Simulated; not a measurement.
# CuO, LDA +U: a self-consistent calculation at fixed positions

Program: an electronic-structure code (development build), plane waves with its own PAW datasets. The cell is a known structure type with other elements put in, at an estimated volume. It was generated, and needn't be a real material.

## Input

Lengths are in Å, energies in eV and positions fractional. Keys for the starting density, mixing and convergence are left out.

```yaml
crystal:
  lattice:
    - [0.0, 2.15141724, 2.15141724]
    - [2.15141724, 0.0, 2.15141724]
    - [2.15141724, 2.15141724, 0.0]
  atoms:
    - { symbol: Cu, position: [0.0, 0.0, 0.0], spin: 1.0 }
    - { symbol: O, position: [0.5, 0.5, 0.5] }
kpoints:
  mp_grid: { grid: [7, 7, 7], shift: [0.0, 0.0, 0.0] }
magnetization:
  spin_polarized: true
scf:
  occupations: { method: fermi_dirac, width: 0.0123 }
hamiltonian:
  pseudopotentials: { kind: paw }
  xc: lda
  hubbard:
    projectors: all-electron-ortho-atomic
    sites: [{ species: Cu, l: d, u_eff: 2.28 }]
basis:
  ecutwfc: 420
```

## Result

- Free energy: -7108.6806 eV per cell, -3554.3403 eV per atom (its zero depends on the PAW datasets)
- Energy extrapolated to zero smearing: -7108.6804 eV per cell
- Valence electrons: 25
- k-points at the start of the run: 20
- Spin: collinear
- Total spin moment of the cell: about 0.6 μB

Electrons near each atom are the smooth valence density's integral over a sphere (radii in Å: Cu 1.40, O 0.95). The spheres may overlap, only waves up to 11 Å⁻¹ are summed, and the values aren't ionic charges. The spin moments are the program's own, from other spheres that don't overlap.

| Atom | Electrons | Spin moment, μB |
|---|---|---|
| Cu 1 | 18.63 | 0.32 |
| O 2 | 5.59 | 0.23 |

Eigenvalues of the Hubbard occupation matrices (spin up; spin down):

- Cu 1 3d: 0.95 0.95 1.00 1.00 1.00; 0.81 0.81 1.00 1.00 1.00

Long-wave Fourier components of the smooth valence density, as its integral over the cell times exp(-iG·r), in electrons:

| h k l | d, Å | Re | Im |
|---|---|---|---|
| 0 0 1 | 2.484 | 9.40 | 0.00 |
| 0 1 0 | 2.484 | 9.40 | 0.00 |
| 1 0 0 | 2.484 | 9.40 | 0.00 |
| 1 1 1 | 2.484 | 9.40 | 0.00 |
| 0 1 1 | 2.151 | 15.3 | 0.00 |
| 1 0 1 | 2.151 | 15.3 | 0.00 |
| 1 1 0 | 2.151 | 15.3 | 0.00 |
| 0 1 -1 | 1.521 | 10.6 | 0.00 |
| 1 0 -1 | 1.521 | 10.6 | 0.00 |
| 1 1 2 | 1.521 | 10.6 | 0.00 |
| 1 -1 0 | 1.521 | 10.6 | 0.00 |
| 1 2 1 | 1.521 | 10.6 | 0.00 |
| 2 1 1 | 1.521 | 10.6 | 0.00 |
| 0 1 2 | 1.297 | 5.89 | 0.00 |

This state isn't known to be the ground state.
